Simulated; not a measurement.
# Cd2P2S6, PBEsol: a self-consistent calculation at fixed positions

Program: an electronic-structure code (development build), plane waves with its own PAW datasets. The cell is strained, with displaced atoms. It was generated, and needn't be a real material.

## Input

Lengths are in Å, energies in eV and positions fractional. Keys for the starting density, mixing and convergence are left out.

```yaml
crystal:
  lattice:
    - [3.337457, 5.464122, 0.099598]
    - [-3.017681, 5.279499, -0.095711]
    - [-2.920408, 1.700632, 6.86003]
  atoms:
    - { symbol: Cd, position: [0.342902, 0.336313, 0.969778] }
    - { symbol: Cd, position: [0.704112, 0.63606, 0.028199] }
    - { symbol: P, position: [0.063332, 0.877423, 0.160757] }
    - { symbol: P, position: [0.908482, 0.147414, 0.803171] }
    - { symbol: S, position: [0.780761, 0.129861, 0.256525] }
    - { symbol: S, position: [0.100851, 0.534913, 0.262631] }
    - { symbol: S, position: [0.415569, 0.82953, 0.269656] }
    - { symbol: S, position: [0.217078, 0.907504, 0.722353] }
    - { symbol: S, position: [0.901796, 0.50195, 0.743402] }
    - { symbol: S, position: [0.642486, 0.175227, 0.734167] }
kpoints:
  mp_grid: { grid: [4, 4, 3], shift: [0.5, 0.5, 0.5] }
magnetization:
  spin_polarized: false
scf:
  occupations: { method: fermi_dirac, width: 0.0479 }
  lower_state_search: "off"
hamiltonian:
  pseudopotentials: { kind: paw }
  xc: pbesol
basis:
  ecutwfc: 420
```

## Result

- Free energy: -23158.4053 eV per cell, -2315.8405 eV per atom (its zero depends on the PAW datasets)
- Energy extrapolated to zero smearing: -23158.4053 eV per cell
- Valence electrons: 86
- k-points at the start of the run: 24
- Spin: not polarised

Electrons near each atom are the smooth valence density's integral over a sphere (radii in Å: Cd 1.40, P 1.39, S 1.32). The spheres may overlap, only waves up to 11 Å⁻¹ are summed, and the values aren't ionic charges.

| Atom | Electrons |
|---|---|
| Cd 1 | 18.50 |
| Cd 2 | 18.56 |
| P 3 | 5.43 |
| P 4 | 6.03 |
| S 5 | 5.33 |
| S 6 | 5.63 |
| S 7 | 5.16 |
| S 8 | 5.31 |
| S 9 | 5.40 |
| S 10 | 5.85 |

Long-wave Fourier components of the smooth valence density, as its integral over the cell times exp(-iG·r), in electrons:

| h k l | d, Å | Re | Im |
|---|---|---|---|
| 0 0 1 | 6.947 | 36.5 | 0.54 |
| 1 0 0 | 5.483 | -5.74 | 3.92 |
| 1 1 0 | 5.198 | -7.73 | 0.65 |
| 0 1 1 | 5.094 | -5.79 | -1.22 |
| 0 1 0 | 4.841 | -13.2 | -1.85 |
| 1 0 -1 | 4.832 | -11.8 | 2.29 |
| 1 1 1 | 4.766 | -14.2 | 2.46 |
| 1 0 1 | 3.919 | -9.56 | 2.58 |
| 1 1 -1 | 3.741 | -11.9 | 0.61 |
| 0 1 2 | 3.631 | -8.86 | -1.52 |
| 0 0 2 | 3.474 | 5.76 | -0.73 |
| 0 1 -1 | 3.367 | -25.1 | -2.05 |
| 1 1 2 | 3.288 | -24.4 | 0.01 |
| 1 0 -2 | 3.264 | -22.4 | 2.56 |

This state isn't known to be the ground state.
